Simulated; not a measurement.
# In3Er, LDA: a self-consistent calculation at fixed positions

Program: an electronic-structure code (development build), plane waves with its own PAW datasets. The cell is a known structure type with other elements put in, then strained and with its atoms displaced. It was generated, and needn't be a real material.

## Input

Lengths are in Å, energies in eV and positions fractional. Keys for the starting density, mixing and convergence are left out.

```yaml
crystal:
  lattice:
    - [4.576425, -0.055292, -0.008933]
    - [-0.055292, 4.826366, 0.003726]
    - [-0.008933, 0.003726, 4.735786]
  atoms:
    - { symbol: In, position: [0.006732, 0.492369, 0.514359] }
    - { symbol: In, position: [0.519232, 0.009595, 0.497372] }
    - { symbol: In, position: [0.472324, 0.513542, 0.985099] }
    - { symbol: Er, position: [0.002447, 0.988852, 0.988312] }
kpoints:
  mp_grid: { grid: [4, 4, 4], shift: [0.5, 0.5, 0.0] }
magnetization:
  spin_polarized: false
scf:
  occupations: { method: fermi_dirac }
  lower_state_search: "off"
hamiltonian:
  pseudopotentials: { kind: paw }
  xc: lda
basis:
  ecutwfc: 420
```

## Result

- Free energy: -28235.0201 eV per cell, -7058.7550 eV per atom (its zero depends on the PAW datasets)
- Energy extrapolated to zero smearing: -28234.7367 eV per cell
- Valence electrons: 61
- k-points at the start of the run: 32
- Spin: not polarised

Electrons near each atom are the smooth valence density's integral over a sphere (radii in Å: In 1.40, Er 1.40). The spheres may overlap, only waves up to 11 Å⁻¹ are summed, and the values aren't ionic charges.

| Atom | Electrons |
|---|---|
| In 1 | 11.45 |
| In 2 | 11.46 |
| In 3 | 11.46 |
| Er 4 | 20.00 |

Long-wave Fourier components of the smooth valence density, as its integral over the cell times exp(-iG·r), in electrons:

| h k l | d, Å | Re | Im |
|---|---|---|---|
| 0 1 0 | 4.825 | 7.98 | 1.05 |
| 0 0 1 | 4.736 | 7.93 | 3.03 |
| 1 0 0 | 4.575 | 8.09 | -1.22 |
| 0 1 1 | 3.382 | 7.09 | 2.19 |
| 0 1 -1 | 3.377 | 7.33 | 3.21 |
| 1 -1 0 | 3.360 | 6.95 | 2.05 |
| 1 0 -1 | 3.297 | 7.08 | -3.55 |
| 1 0 1 | 3.284 | 7.46 | -1.03 |
| 1 1 0 | 3.282 | 7.24 | 2.99 |
| 1 -1 -1 | 2.745 | 34.2 | -1.56 |
| 1 -1 1 | 2.735 | 33.8 | 0.68 |
| 1 1 -1 | 2.700 | 33.8 | -0.97 |
| 1 1 1 | 2.695 | 33.5 | 1.27 |
| 0 2 0 | 2.413 | 30.2 | 0.56 |

This state isn't known to be the ground state.
